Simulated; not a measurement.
# O2Pa2Br6, a composed functional: a self-consistent calculation at fixed positions

Program: an electronic-structure code (development build), plane waves with its own PAW datasets. The cell matches entry 2106490 of the Crystallography Open Database, at 0.987 times its volume per atom.

## Input

Lengths are in Å, energies in eV and positions fractional. Keys for the starting density, mixing and convergence are left out.

```yaml
crystal:
  lattice:
    - [0.0, 3.854727, 0.0]
    - [8.419955, -1.927364, 0.0]
    - [3.731547, 0.0, -8.512823]
  atoms:
    - { symbol: O, position: [0.731, 0.462, 0.579] }
    - { symbol: O, position: [0.269, 0.538, 0.421] }
    - { symbol: Pa, position: [0.196, 0.392, 0.6849] }
    - { symbol: Pa, position: [0.804, 0.608, 0.3151] }
    - { symbol: Br, position: [0.33, 0.66, 0.7505] }
    - { symbol: Br, position: [0.67, 0.34, 0.2495] }
    - { symbol: Br, position: [0.6169, 0.2338, 0.9341] }
    - { symbol: Br, position: [0.3831, 0.7662, 0.0659] }
    - { symbol: Br, position: [0.0479, 0.0958, 0.6497] }
    - { symbol: Br, position: [0.9521, 0.9042, 0.3503] }
kpoints:
  mp_grid: { grid: [5, 3, 2], shift: [0.5, 0.0, 0.5] }
magnetization:
  spin_polarized: false
scf:
  occupations: { method: fermi_dirac }
  lower_state_search: "off"
hamiltonian:
  pseudopotentials: { kind: paw }
  xc: { exchange: rpw86, correlation: vwn5 }
basis:
  ecutwfc: 420
```

## Result

- Free energy: -46034.3416 eV per cell, -4603.4342 eV per atom (its zero depends on the PAW datasets)
- Energy extrapolated to zero smearing: -46034.3415 eV per cell
- Valence electrons: 80
- k-points at the start of the run: 15
- Spin: not polarised

Electrons near each atom are the smooth valence density's integral over a sphere (radii in Å: O 0.95, Pa 1.40, Br 1.40). The spheres may overlap, only waves up to 11 Å⁻¹ are summed, and the values aren't ionic charges.

| Atom | Electrons |
|---|---|
| O 1 | 5.90 |
| O 2 | 5.90 |
| Pa 3 | 9.92 |
| Pa 4 | 9.92 |
| Br 5 | 6.18 |
| Br 6 | 6.18 |
| Br 7 | 6.14 |
| Br 8 | 6.14 |
| Br 9 | 6.13 |
| Br 10 | 6.13 |

Long-wave Fourier components of the smooth valence density, as its integral over the cell times exp(-iG·r), in electrons:

| h k l | d, Å | Re | Im |
|---|---|---|---|
| 0 0 1 | 8.513 | -14.9 | 0.00 |
| 0 1 0 | 7.712 | -23.1 | 0.00 |
| 0 1 1 | 7.375 | 25.1 | 0.00 |
| 0 1 -1 | 4.831 | -0.54 | 0.00 |
| 0 1 2 | 4.586 | -1.42 | 0.00 |
| 0 0 2 | 4.256 | -10.2 | 0.00 |
| 0 2 1 | 4.203 | -18.8 | 0.00 |
| 0 2 0 | 3.856 | 3.35 | 0.00 |
| 1 0 0 | 3.740 | 0.95 | 0.00 |
| 1 -1 0 | 3.740 | 0.95 | 0.00 |
| 0 2 2 | 3.688 | 7.30 | 0.00 |
| 1 0 1 | 3.554 | 2.26 | 0.00 |
| 1 -1 -1 | 3.554 | 2.26 | 0.00 |
| 1 0 -1 | 3.307 | -19.5 | 0.00 |

This state isn't known to be the ground state.
